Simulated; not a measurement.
# Cs3Bi2I6Cl3, r2SCAN: a self-consistent calculation at fixed positions

Program: an electronic-structure code (development build), plane waves with its own PAW datasets. The cell matches entry 4003025 of the Crystallography Open Database, at 0.961 times its volume per atom.

## Input

Lengths are in Å, energies in eV and positions fractional. Keys for the starting density, mixing and convergence are left out.

```yaml
crystal:
  lattice:
    - [8.13546912, 0.0, 0.0]
    - [-4.06773456, 7.04552233, 0.0]
    - [0.0, 0.0, 9.89003495]
  atoms:
    - { symbol: Cs, position: [0.33333, 0.66667, 0.3107] }
    - { symbol: Cs, position: [0.66667, 0.33333, 0.6893] }
    - { symbol: Bi, position: [0.33333, 0.66667, 0.83008] }
    - { symbol: Bi, position: [0.66667, 0.33333, 0.16992] }
    - { symbol: Cs, position: [0.0, 0.0, 0.0] }
    - { symbol: I, position: [0.1647, 0.3294, 0.66812] }
    - { symbol: I, position: [0.6706, 0.8353, 0.66812] }
    - { symbol: I, position: [0.1647, 0.8353, 0.66812] }
    - { symbol: I, position: [0.3294, 0.1647, 0.33188] }
    - { symbol: I, position: [0.8353, 0.6706, 0.33188] }
    - { symbol: I, position: [0.8353, 0.1647, 0.33188] }
    - { symbol: Cl, position: [0.5, 0.5, 0.0] }
    - { symbol: Cl, position: [0.5, 0.0, 0.0] }
    - { symbol: Cl, position: [0.0, 0.5, 0.0] }
kpoints:
  mp_grid: { grid: [3, 3, 2], shift: [0.0, 0.0, 0.5] }
magnetization:
  spin_polarized: false
scf:
  occupations: { method: fermi_dirac }
  lower_state_search: "off"
hamiltonian:
  pseudopotentials: { kind: paw }
  xc: r2scan
basis:
  ecutwfc: 500
```

## Result

- Free energy: -90316.6597 eV per cell, -6451.1900 eV per atom (its zero depends on the PAW datasets)
- Energy extrapolated to zero smearing: -90316.6597 eV per cell
- Valence electrons: 180
- k-points at the start of the run: 4
- Spin: not polarised

Electrons near each atom are the smooth valence density's integral over a sphere (radii in Å: Cs 1.40, Bi 1.40, I 1.40, Cl 1.28). The spheres may overlap, only waves up to 11 Å⁻¹ are summed, and the values aren't ionic charges.

| Atom | Electrons |
|---|---|
| Cs 1 | 6.67 |
| Cs 2 | 6.67 |
| Bi 3 | 12.65 |
| Bi 4 | 12.65 |
| Cs 5 | 6.67 |
| I 6 | 15.13 |
| I 7 | 15.13 |
| I 8 | 15.13 |
| I 9 | 15.13 |
| I 10 | 15.13 |
| I 11 | 15.13 |
| Cl 12 | 6.21 |
| Cl 13 | 6.21 |
| Cl 14 | 6.21 |

Long-wave Fourier components of the smooth valence density, as the integral over the cell of the density times exp(-iG·r), in electrons:

| h k l | d, Å | Re | Im |
|---|---|---|---|
| 0 0 1 | 9.890 | -12.3 | 0.00 |
| 0 1 0 | 7.045 | -2.57 | 0.00 |
| 1 0 0 | 7.045 | -2.57 | 0.00 |
| 1 -1 0 | 7.045 | -2.57 | 0.00 |
| 0 1 1 | 5.738 | -40.0 | 0.00 |
| 0 1 -1 | 5.738 | 18.7 | 0.00 |
| 1 0 1 | 5.738 | 18.7 | 0.00 |
| 1 0 -1 | 5.738 | -40.0 | 0.00 |
| 1 -1 1 | 5.738 | -40.0 | 0.00 |
| 1 -1 -1 | 5.738 | 18.7 | 0.00 |
| 0 0 2 | 4.945 | -40.8 | 0.00 |
| 1 1 0 | 4.068 | 4.15 | 0.00 |
| 1 -2 0 | 4.068 | 4.15 | 0.00 |
| 2 -1 0 | 4.068 | 4.15 | 0.00 |

This state isn't known to be the ground state.
